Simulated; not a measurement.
# FeCl4, PBE: a self-consistent calculation at fixed positions

Program: an electronic-structure code (development build), plane waves with its own PAW datasets. The system is an isolated atom, molecule or cluster in a periodic box.

## Input

Lengths are in Å, energies in eV and positions fractional. Keys for the starting density, mixing and convergence are left out.

```yaml
crystal:
  lattice:
    - [14.79597, 0.0, 0.0]
    - [0.0, 14.513739, 0.0]
    - [0.0, 0.0, 14.573178]
  atoms:
    - { symbol: Fe, position: [0.478614859, 0.460681537, 0.470177504], spin: 4 }
    - { symbol: Cl, position: [0.454576429, 0.427862227, 0.611429902] }
    - { symbol: Cl, position: [0.617280834, 0.419014985, 0.436890919] }
    - { symbol: Cl, position: [0.463452793, 0.609838571, 0.452915579] }
    - { symbol: Cl, position: [0.382719166, 0.390161429, 0.388570098] }
kpoints:
  mp_grid: { grid: [1, 1, 1], shift: [0.0, 0.0, 0.0] }
magnetization:
  spin_polarized: true
scf:
  occupations: { method: gaussian, width: 0.108 }
hamiltonian:
  pseudopotentials: { kind: paw }
  xc: pbe
basis:
  ecutwfc: 420
```

## Result

- Free energy: -8801.1550 eV per cell, -1760.2310 eV per atom (its zero depends on the PAW datasets)
- Energy extrapolated to zero smearing: -8801.1168 eV per cell
- Valence electrons: 44
- k-points at the start of the run: 1
- Spin: collinear
- Total spin moment of the cell: about 4.0 μB

Electrons near each atom are the smooth valence density's integral over a sphere (radii in Å: Fe 1.40, Cl 1.28). The spheres may overlap, only waves up to 11 Å⁻¹ are summed, and the values aren't ionic charges. The spin moments are the program's own, from other spheres that don't overlap.

| Atom | Electrons | Spin moment, μB |
|---|---|---|
| Fe 1 | 15.82 | 2.97 |
| Cl 2 | 6.14 | 0.12 |
| Cl 3 | 6.13 | 0.13 |
| Cl 4 | 6.13 | 0.13 |
| Cl 5 | 6.16 | 0.13 |

Long-wave Fourier components of the smooth valence density, as its integral over the cell times exp(-iG·r), in electrons:

| h k l | d, Å | Re | Im |
|---|---|---|---|
| 1 0 0 | 14.796 | -38.7 | -5.54 |
| 0 0 1 | 14.573 | -38.6 | -7.52 |
| 0 1 0 | 14.514 | -37.7 | -10.1 |
| 1 0 1 | 10.383 | 33.4 | 9.83 |
| 1 0 -1 | 10.383 | 34.9 | -1.50 |
| 1 1 0 | 10.361 | 32.4 | 12.2 |
| 1 -1 0 | 10.361 | 34.4 | -3.52 |
| 0 1 1 | 10.284 | 31.6 | 14.0 |
| 0 1 -1 | 10.284 | 34.7 | 2.10 |
| 1 1 1 | 8.444 | -28.3 | -13.8 |
| 1 1 -1 | 8.444 | -30.2 | -5.34 |
| 1 -1 1 | 8.444 | -30.3 | -1.78 |
| 1 -1 -1 | 8.444 | -29.7 | 7.74 |
| 2 0 0 | 7.398 | 26.3 | 10.0 |

This state isn't known to be the ground state.
